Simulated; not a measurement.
# PbMg2Ag2InLa, PBE: a self-consistent calculation at fixed positions

Program: an electronic-structure code (development build), plane waves with its own PAW datasets. The cell is a stack of two films. It was generated, and needn't be a real material.

## Input

Lengths are in Å, energies in eV and positions fractional. Keys for the starting density, mixing and convergence are left out.

```yaml
crystal:
  lattice:
    - [5.031808, -0.089216, -0.027219]
    - [2.593167, -4.437506, 0.067488]
    - [-0.046521, -0.160051, 8.680711]
  atoms:
    - { symbol: Pb, position: [0.586397, 0.509608, 0.234299] }
    - { symbol: Mg, position: [0.860827, 0.852228, 0.315423] }
    - { symbol: Mg, position: [0.34816, 0.03788, 0.097515] }
    - { symbol: Ag, position: [0.856904, 0.317387, 0.898188] }
    - { symbol: Ag, position: [0.231256, 0.645374, 0.654564] }
    - { symbol: In, position: [0.529505, 0.982021, 0.803148] }
    - { symbol: La, position: [0.867559, 0.277111, 0.525325] }
kpoints:
  mp_grid: { grid: [4, 4, 2], shift: [0.0, 0.5, 0.5] }
magnetization:
  spin_polarized: false
scf:
  occupations: { method: fermi_dirac }
  lower_state_search: "off"
hamiltonian:
  pseudopotentials: { kind: paw }
  xc: pbe
basis:
  ecutwfc: 420
```

## Result

- Free energy: -42781.4360 eV per cell, -6111.6337 eV per atom (its zero depends on the PAW datasets)
- Energy extrapolated to zero smearing: -42781.3702 eV per cell
- Valence electrons: 96
- k-points at the start of the run: 16
- Spin: not polarised

Electrons near each atom are the smooth valence density's integral over a sphere (radii in Å: Pb 1.40, Mg 1.40, Ag 1.40, In 1.40, La 1.40). The spheres may overlap, only waves up to 11 Å⁻¹ are summed, and the values aren't ionic charges.

| Atom | Electrons |
|---|---|
| Pb 1 | 12.29 |
| Mg 2 | 8.95 |
| Mg 3 | 9.01 |
| Ag 4 | 17.99 |
| Ag 5 | 18.03 |
| In 6 | 11.40 |
| La 7 | 8.32 |

Long-wave Fourier components of the smooth valence density, as its integral over the cell times exp(-iG·r), in electrons:

| h k l | d, Å | Re | Im |
|---|---|---|---|
| 0 0 1 | 8.676 | 4.03 | 11.7 |
| 1 1 0 | 4.432 | 12.9 | -10.6 |
| 0 1 0 | 4.389 | -4.61 | -1.86 |
| 0 0 2 | 4.338 | -15.3 | 0.82 |
| 1 0 0 | 4.298 | -1.98 | 8.10 |
| 0 1 1 | 3.976 | 11.3 | -17.3 |
| 1 1 1 | 3.961 | -12.5 | -17.7 |
| 1 1 -1 | 3.934 | -8.52 | -21.4 |
| 1 0 -1 | 3.895 | -16.6 | 1.57 |
| 0 1 -1 | 3.859 | 4.02 | -13.5 |
| 1 0 1 | 3.809 | 2.83 | 11.6 |
| 0 1 2 | 3.144 | 15.2 | -11.3 |
| 1 1 2 | 3.113 | 7.53 | -18.0 |
| 1 0 -2 | 3.097 | 42.7 | -9.65 |

This state isn't known to be the ground state.
